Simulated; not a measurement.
# BCeRh3, r2SCAN with spin-orbit coupling: a self-consistent calculation at fixed positions

Program: an electronic-structure code (development build), plane waves with its own PAW datasets. The cell is strained, with displaced atoms. It was generated, and needn't be a real material.

## Input

Lengths are in Å, energies in eV and positions fractional. Keys for the starting density, mixing and convergence are left out.

```yaml
crystal:
  lattice:
    - [4.121013, -0.010031, 0.033277]
    - [-0.010031, 4.119737, 0.092307]
    - [0.033277, 0.092307, 4.402049]
  atoms:
    - { symbol: B, position: [0.466881, 0.5048, 0.495451] }
    - { symbol: Ce, position: [0.981578, 0.013748, 0.003828], spin: 1, spin_axis: [0.95078, 0.13864, 0.27713] }
    - { symbol: Rh, position: [0.004375, 0.511009, 0.49142], spin: 1, spin_axis: [0.95078, 0.13864, 0.27713] }
    - { symbol: Rh, position: [0.511574, 0.985233, 0.473003], spin: 1, spin_axis: [0.95078, 0.13864, 0.27713] }
    - { symbol: Rh, position: [0.504175, 0.485337, 0.982336], spin: 1, spin_axis: [0.95078, 0.13864, 0.27713] }
kpoints:
  mp_grid: { grid: [5, 5, 4], shift: [0.0, 0.0, 0.0] }
magnetization:
  noncollinear: true
  spin_orbit: true
scf:
  occupations: { method: fermi_dirac }
hamiltonian:
  pseudopotentials: { kind: paw_fr }
  xc: r2scan
basis:
  ecutwfc: 500
```

## Result

- Free energy: -25960.4929 eV per cell, -5192.0986 eV per atom (its zero depends on the PAW datasets)
- Energy extrapolated to zero smearing: -25960.4352 eV per cell
- Valence electrons: 66
- k-points at the start of the run: 100
- Spin: spinor wavefunctions, with every site's spin moment under 0.01 μB

Electrons near each atom are the smooth valence density's integral over a sphere (radii in Å: B 1.15, Ce 1.40, Rh 1.40). The spheres may overlap, only waves up to 11 Å⁻¹ are summed, and the values aren't ionic charges.

| Atom | Electrons |
|---|---|
| B 1 | 3.48 |
| Ce 2 | 9.44 |
| Rh 3 | 16.62 |
| Rh 4 | 16.60 |
| Rh 5 | 16.47 |

Long-wave Fourier components of the smooth valence density, as its integral over the cell times exp(-iG·r), in electrons:

| h k l | d, Å | Re | Im |
|---|---|---|---|
| 0 0 1 | 4.399 | -8.12 | -1.77 |
| 1 0 0 | 4.121 | -8.16 | 1.34 |
| 0 1 0 | 4.117 | -8.18 | 0.38 |
| 0 1 1 | 3.073 | -4.31 | -5.81 |
| 1 0 1 | 3.031 | -4.98 | 0.62 |
| 1 0 -1 | 2.984 | -5.18 | 0.71 |
| 0 1 -1 | 2.943 | -5.02 | -0.64 |
| 1 -1 0 | 2.920 | -5.00 | 1.29 |
| 1 1 0 | 2.905 | -4.95 | 1.87 |
| 1 1 1 | 2.472 | 28.3 | 2.67 |
| 1 -1 -1 | 2.455 | 27.6 | -4.62 |
| 1 -1 1 | 2.411 | 27.6 | 0.99 |
| 1 1 -1 | 2.378 | 27.0 | -2.92 |
| 0 0 2 | 2.199 | 25.1 | 4.99 |

This state isn't known to be the ground state. An open f shell has many self-consistent states, and a run often ends in a higher one.
